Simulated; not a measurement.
# La2Ni2O3Se2, a composed functional: a self-consistent calculation at fixed positions

Program: an electronic-structure code (development build), plane waves with its own PAW datasets. The cell is a known structure type with other elements put in, at an estimated volume. It was generated, and needn't be a real material.

## Input

Lengths are in Å, energies in eV and positions fractional. Keys for the starting density, mixing and convergence are left out.

```yaml
crystal:
  lattice:
    - [0.0, 4.0674, 0.0]
    - [4.0674, 0.0, 0.0]
    - [2.0337, 2.0337, -9.207395]
  atoms:
    - { symbol: La, position: [0.68311, 0.68311, 0.63378] }
    - { symbol: La, position: [0.31689, 0.31689, 0.36622] }
    - { symbol: Ni, position: [0.0, 0.5, 0.0] }
    - { symbol: Ni, position: [0.5, 0.0, 0.0] }
    - { symbol: O, position: [0.25, 0.75, 0.5] }
    - { symbol: O, position: [0.75, 0.25, 0.5] }
    - { symbol: O, position: [0.5, 0.5, 0.0] }
    - { symbol: Se, position: [0.09517, 0.09517, 0.80966] }
    - { symbol: Se, position: [0.90483, 0.90483, 0.19034] }
kpoints:
  mp_grid: { grid: [3, 3, 1], shift: [0, 0, 0] }
magnetization:
  spin_polarized: false
scf:
  occupations: { method: methfessel_paxton, width: 0.0328 }
hamiltonian:
  pseudopotentials: { kind: paw }
  xc: { preset: r2scan0, exx: 0.075 }
basis:
  ecutwfc: 500
```

## Result

The hybrid ran on the mesh above. Its free energy and density were then corrected to a 5×5×2 mesh, by adding the change that an r2SCAN run showed between the two meshes.

- Free energy: -36889.5943 eV per cell, -4098.8438 eV per atom (its zero depends on the PAW datasets)
- Valence electrons: 108
- k-points at the start of the run: 4
- Spin: not polarised

Electrons near each atom are the smooth valence density's integral over a sphere (radii in Å: La 1.40, Ni 1.38, O 0.95, Se 1.40). The spheres may overlap, only waves up to 11 Å⁻¹ are summed, and the values aren't ionic charges.

| Atom | Electrons |
|---|---|
| La 1 | 8.21 |
| La 2 | 8.21 |
| Ni 3 | 17.42 |
| Ni 4 | 17.42 |
| O 5 | 5.75 |
| O 6 | 5.75 |
| O 7 | 5.65 |
| Se 8 | 15.06 |
| Se 9 | 15.06 |

Long-wave Fourier components of the smooth valence density, as its integral over the cell times exp(-iG·r), in electrons:

| h k l | d, Å | Re | Im |
|---|---|---|---|
| 0 0 1 | 9.207 | 27.1 | 0.00 |
| 0 0 2 | 4.604 | 26.6 | 0.00 |
| 0 1 0 | 3.972 | 11.1 | 0.00 |
| 0 1 1 | 3.972 | 11.1 | 0.00 |
| 1 0 0 | 3.972 | 11.1 | 0.00 |
| 1 0 1 | 3.972 | 11.1 | 0.00 |
| 0 1 2 | 3.391 | -0.83 | 0.00 |
| 0 1 -1 | 3.391 | -0.83 | 0.00 |
| 1 0 2 | 3.391 | -0.83 | 0.00 |
| 1 0 -1 | 3.391 | -0.83 | 0.00 |
| 0 0 3 | 3.069 | 9.30 | 0.00 |
| 1 1 1 | 2.876 | -2.58 | 0.00 |
| 1 -1 0 | 2.876 | -2.58 | 0.00 |
| 1 1 0 | 2.745 | -10.2 | 0.00 |

This state isn't known to be the ground state.
